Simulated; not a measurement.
# B3BiO6, r2SCAN with spin-orbit coupling: a self-consistent calculation at fixed positions

Program: an electronic-structure code (development build), plane waves with its own PAW datasets. The cell matches entry 2018871 of the Crystallography Open Database, at 0.998 times its volume per atom.

## Input

Lengths are in Å, energies in eV and positions fractional. Keys for the starting density, mixing and convergence are left out.

```yaml
crystal:
  lattice:
    - [3.555708, 2.494892, 0.0]
    - [3.555708, -2.494892, 0.0]
    - [1.751191, 0.0, -6.263612]
  atoms:
    - { symbol: B, position: [0.709, 0.291, 0.5] }
    - { symbol: B, position: [0.308, 0.196, 0.306] }
    - { symbol: B, position: [0.804, 0.692, 0.694] }
    - { symbol: Bi, position: [0.0, 0.0, 0.0] }
    - { symbol: O, position: [0.395, 0.313, 0.451] }
    - { symbol: O, position: [0.687, 0.605, 0.549] }
    - { symbol: O, position: [0.498, 0.086, 0.124] }
    - { symbol: O, position: [0.914, 0.502, 0.876] }
    - { symbol: O, position: [0.793, 0.023, 0.684] }
    - { symbol: O, position: [0.977, 0.207, 0.316] }
kpoints:
  mp_grid: { grid: [5, 5, 3], shift: [0.0, 0.0, 0.0] }
magnetization:
  noncollinear: true
  spin_orbit: true
scf:
  occupations: { method: fermi_dirac, width: 0.0374 }
hamiltonian:
  pseudopotentials: { kind: paw_fr }
  xc: r2scan
basis:
  ecutwfc: 500
```

## Result

- Free energy: -16265.2094 eV per cell, -1626.5209 eV per atom (its zero depends on the PAW datasets)
- Energy extrapolated to zero smearing: -16265.2094 eV per cell
- Valence electrons: 60
- k-points at the start of the run: 24
- Spin: spinor wavefunctions, with every site's spin moment under 0.01 μB

Electrons near each atom are the smooth valence density's integral over a sphere (radii in Å: B 1.15, Bi 1.40, O 0.95). The spheres may overlap, only waves up to 11 Å⁻¹ are summed, and the values aren't ionic charges.

| Atom | Electrons |
|---|---|
| B 1 | 5.13 |
| B 2 | 5.38 |
| B 3 | 5.38 |
| Bi 4 | 12.76 |
| O 5 | 6.08 |
| O 6 | 6.08 |
| O 7 | 5.93 |
| O 8 | 5.93 |
| O 9 | 6.01 |
| O 10 | 6.01 |

Long-wave Fourier components of the smooth valence density, as its integral over the cell times exp(-iG·r), in electrons:

| h k l | d, Å | Re | Im |
|---|---|---|---|
| 0 0 1 | 6.264 | 1.18 | 0.00 |
| 0 1 0 | 4.033 | 9.13 | -11.5 |
| 1 0 0 | 4.033 | 9.13 | 11.5 |
| 0 1 1 | 3.666 | 1.74 | -1.46 |
| 1 0 1 | 3.666 | 1.74 | 1.46 |
| 1 1 0 | 3.424 | 0.36 | 0.00 |
| 1 1 1 | 3.417 | 1.51 | 0.00 |
| 0 1 -1 | 3.170 | 20.5 | 7.47 |
| 1 0 -1 | 3.170 | 20.5 | -7.47 |
| 0 0 2 | 3.132 | 9.02 | 0.00 |
| 1 1 -1 | 2.713 | 3.91 | 0.00 |
| 1 1 2 | 2.701 | 10.2 | 0.00 |
| 0 1 2 | 2.689 | 4.33 | -7.36 |
| 1 0 2 | 2.689 | 4.33 | 7.36 |

This state isn't known to be the ground state.
